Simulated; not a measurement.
# ErAg2, PBE: a self-consistent calculation at fixed positions

Program: an electronic-structure code (development build), plane waves with its own PAW datasets. The cell matches entry 1509791 of the Crystallography Open Database, at 0.982 times its volume per atom.

## Input

Lengths are in Å, energies in eV and positions fractional. Keys for the starting density, mixing and convergence are left out.

```yaml
crystal:
  lattice:
    - [0.0, 3.646031, 0.0]
    - [3.646031, 0.0, 0.0]
    - [1.823015, 1.823015, -4.552071]
  atoms:
    - { symbol: Er, position: [0.0, 0.0, 0.0] }
    - { symbol: Ag, position: [0.333, 0.333, 0.334] }
    - { symbol: Ag, position: [0.667, 0.667, 0.666] }
kpoints:
  mp_grid: { grid: [5, 5, 4], shift: [0.5, 0.5, 0.0] }
magnetization:
  spin_polarized: false
scf:
  occupations: { method: fermi_dirac }
  lower_state_search: "off"
hamiltonian:
  pseudopotentials: { kind: paw }
  xc: pbe
basis:
  ecutwfc: 420
```

## Result

- Free energy: -27267.9109 eV per cell, -9089.3036 eV per atom (its zero depends on the PAW datasets)
- Energy extrapolated to zero smearing: -27267.6203 eV per cell
- Valence electrons: 60
- k-points at the start of the run: 33
- Spin: not polarised

Electrons near each atom are the smooth valence density's integral over a sphere (radii in Å: Er 1.40, Ag 1.40). The spheres may overlap, only waves up to 11 Å⁻¹ are summed, and the values aren't ionic charges.

| Atom | Electrons |
|---|---|
| Er 1 | 20.08 |
| Ag 2 | 18.14 |
| Ag 3 | 18.14 |

Long-wave Fourier components of the smooth valence density, as its integral over the cell times exp(-iG·r), in electrons:

| h k l | d, Å | Re | Im |
|---|---|---|---|
| 0 0 1 | 4.552 | 2.06 | 0.00 |
| 0 1 0 | 3.385 | 1.97 | 0.00 |
| 0 1 1 | 3.385 | 1.97 | 0.00 |
| 1 0 0 | 3.385 | 1.97 | 0.00 |
| 1 0 1 | 3.385 | 1.97 | 0.00 |
| 1 1 1 | 2.578 | 35.3 | 0.00 |
| 1 -1 0 | 2.578 | 35.3 | 0.00 |
| 0 1 2 | 2.333 | 32.1 | 0.00 |
| 0 1 -1 | 2.333 | 32.1 | 0.00 |
| 1 0 2 | 2.333 | 32.1 | 0.00 |
| 1 0 -1 | 2.333 | 32.1 | 0.00 |
| 0 0 2 | 2.276 | 2.09 | 0.00 |
| 1 1 0 | 2.243 | 1.99 | 0.00 |
| 1 -1 1 | 2.243 | 1.99 | 0.00 |

This state isn't known to be the ground state.
